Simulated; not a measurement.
# BrO3H3, B3LYP: a self-consistent calculation at fixed positions

Program: an electronic-structure code (development build), plane waves with its own PAW datasets. The system is an isolated atom, molecule or cluster in a periodic box.

## Input

Lengths are in Å, energies in eV and positions fractional. Keys for the starting density, mixing and convergence are left out.

```yaml
crystal:
  lattice:
    - [14.308362, 0.0, 0.0]
    - [0.0, 14.308362, 0.0]
    - [0.0, 0.0, 14.308362]
  atoms:
    - { symbol: Br, position: [0.5, 0.5, 0.5] }
    - { symbol: O, position: [0.634532178, 0.5, 0.5] }
    - { symbol: H, position: [0.663186751, 0.5, 0.561502497] }
    - { symbol: O, position: [0.432733911, 0.616508284, 0.5] }
    - { symbol: H, position: [0.418406624, 0.641323872, 0.561502497] }
    - { symbol: O, position: [0.432733911, 0.383491716, 0.5] }
    - { symbol: H, position: [0.418406624, 0.358676128, 0.561502497] }
kpoints:
  mp_grid: { grid: [1, 1, 1], shift: [0, 0, 0] }
magnetization:
  spin_polarized: false
scf:
  occupations: { method: cold, width: 0.0526 }
hamiltonian:
  pseudopotentials: { kind: paw }
  xc: b3lyp
basis:
  ecutwfc: 420
```

## Result

- Free energy: -4544.2233 eV per cell, -649.1748 eV per atom (its zero depends on the PAW datasets)
- Valence electrons: 28
- k-points at the start of the run: 1
- Spin: not polarised

Electrons near each atom are the smooth valence density's integral over a sphere (radii in Å: Br 1.40, O 0.95, H 0.66). The spheres may overlap, only waves up to 11 Å⁻¹ are summed, and the values aren't ionic charges.

| Atom | Electrons |
|---|---|
| Br 1 | 6.35 |
| O 2 | 5.78 |
| H 3 | 1.04 |
| O 4 | 5.78 |
| H 5 | 1.04 |
| O 6 | 5.78 |
| H 7 | 1.04 |

Long-wave Fourier components of the smooth valence density, as its integral over the cell times exp(-iG·r), in electrons:

| h k l | d, Å | Re | Im |
|---|---|---|---|
| 0 0 1 | 14.308 | -27.2 | 0.77 |
| 0 1 0 | 14.308 | -23.6 | 0.00 |
| 1 0 0 | 14.308 | -23.6 | -0.54 |
| 0 1 1 | 10.117 | 22.9 | -0.59 |
| 0 1 -1 | 10.117 | 22.9 | 0.59 |
| 1 0 1 | 10.117 | 22.9 | -0.06 |
| 1 0 -1 | 10.117 | 22.9 | 1.12 |
| 1 1 0 | 10.117 | 19.7 | -1.02 |
| 1 -1 0 | 10.117 | 19.7 | -1.02 |
| 1 1 1 | 8.261 | -19.1 | 1.43 |
| 1 1 -1 | 8.261 | -19.2 | 0.55 |
| 1 -1 1 | 8.261 | -19.1 | 1.43 |
| 1 -1 -1 | 8.261 | -19.2 | 0.55 |
| 0 0 2 | 7.154 | 25.0 | -1.36 |

This state isn't known to be the ground state.
